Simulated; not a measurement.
# ISr2N, a composed functional with spin-orbit coupling: a self-consistent calculation at fixed positions

Program: an electronic-structure code (development build), plane waves with its own PAW datasets. The cell matches entry 1528373 of the Crystallography Open Database, at 1.042 times its volume per atom.

## Input

Lengths are in Å, energies in eV and positions fractional. Keys for the starting density, mixing and convergence are left out.

```yaml
crystal:
  lattice:
    - [2.032515, 3.520418, 0.0]
    - [-2.032515, 3.520418, 0.0]
    - [-2.032515, 1.173469, 7.809748]
  atoms:
    - { symbol: I, position: [0.0, 0.0, 0.0] }
    - { symbol: Sr, position: [0.2764, 0.4472, 0.8292] }
    - { symbol: Sr, position: [0.7236, 0.5528, 0.1708] }
    - { symbol: "N", position: [0.5, 0.0, 0.5] }
kpoints:
  mp_grid: { grid: [3, 3, 1], shift: [0, 0, 0] }
magnetization:
  noncollinear: true
  spin_orbit: true
scf:
  occupations: { method: gaussian, width: 0.0182 }
hamiltonian:
  pseudopotentials: { kind: paw_fr }
  xc:
    exchange: pbe
    correlation: pbe
    exx: { coeff: 0.246, omega: 0.152 }
basis:
  ecutwfc: 420
```

## Result

The hybrid ran on the mesh above. Its free energy and density were then corrected to a 5×5×3 mesh, by adding the change that a PBE run showed between the two meshes.

- Free energy: -14983.9627 eV per cell, -3745.9907 eV per atom (its zero depends on the PAW datasets)
- Valence electrons: 42
- Spin: spinor wavefunctions, with every site's spin moment under 0.01 μB

Electrons near each atom are the smooth valence density's integral over a sphere (radii in Å: I 1.40, Sr 1.40, N 1.02). The spheres may overlap, only waves up to 11 Å⁻¹ are summed, and the values aren't ionic charges.

| Atom | Electrons |
|---|---|
| I 1 | 15.68 |
| Sr 2 | 8.38 |
| Sr 3 | 8.38 |
| N 4 | 4.22 |

Long-wave Fourier components of the smooth valence density, as its integral over the cell times exp(-iG·r), in electrons:

| h k l | d, Å | Re | Im |
|---|---|---|---|
| 0 0 1 | 7.810 | 18.8 | 0.00 |
| 0 0 2 | 3.905 | 9.98 | 0.00 |
| 0 1 1 | 3.481 | 5.72 | 0.00 |
| 1 0 0 | 3.481 | 5.71 | 0.00 |
| 1 1 0 | 3.481 | 5.66 | 0.00 |
| 1 0 -1 | 3.372 | 4.83 | 0.00 |
| 0 1 0 | 3.372 | 4.82 | 0.00 |
| 1 1 1 | 3.372 | 4.86 | 0.00 |
| 0 1 2 | 3.017 | 20.7 | 0.00 |
| 1 0 1 | 3.017 | 20.8 | 0.00 |
| 1 1 -1 | 3.017 | 20.8 | 0.00 |
| 0 1 -1 | 2.815 | 0.20 | 0.00 |
| 1 0 -2 | 2.815 | 0.19 | 0.00 |
| 1 1 2 | 2.815 | 0.17 | 0.00 |

A later search on this cell and these settings reached a state 297 meV per atom lower, so the state above isn't the ground state.
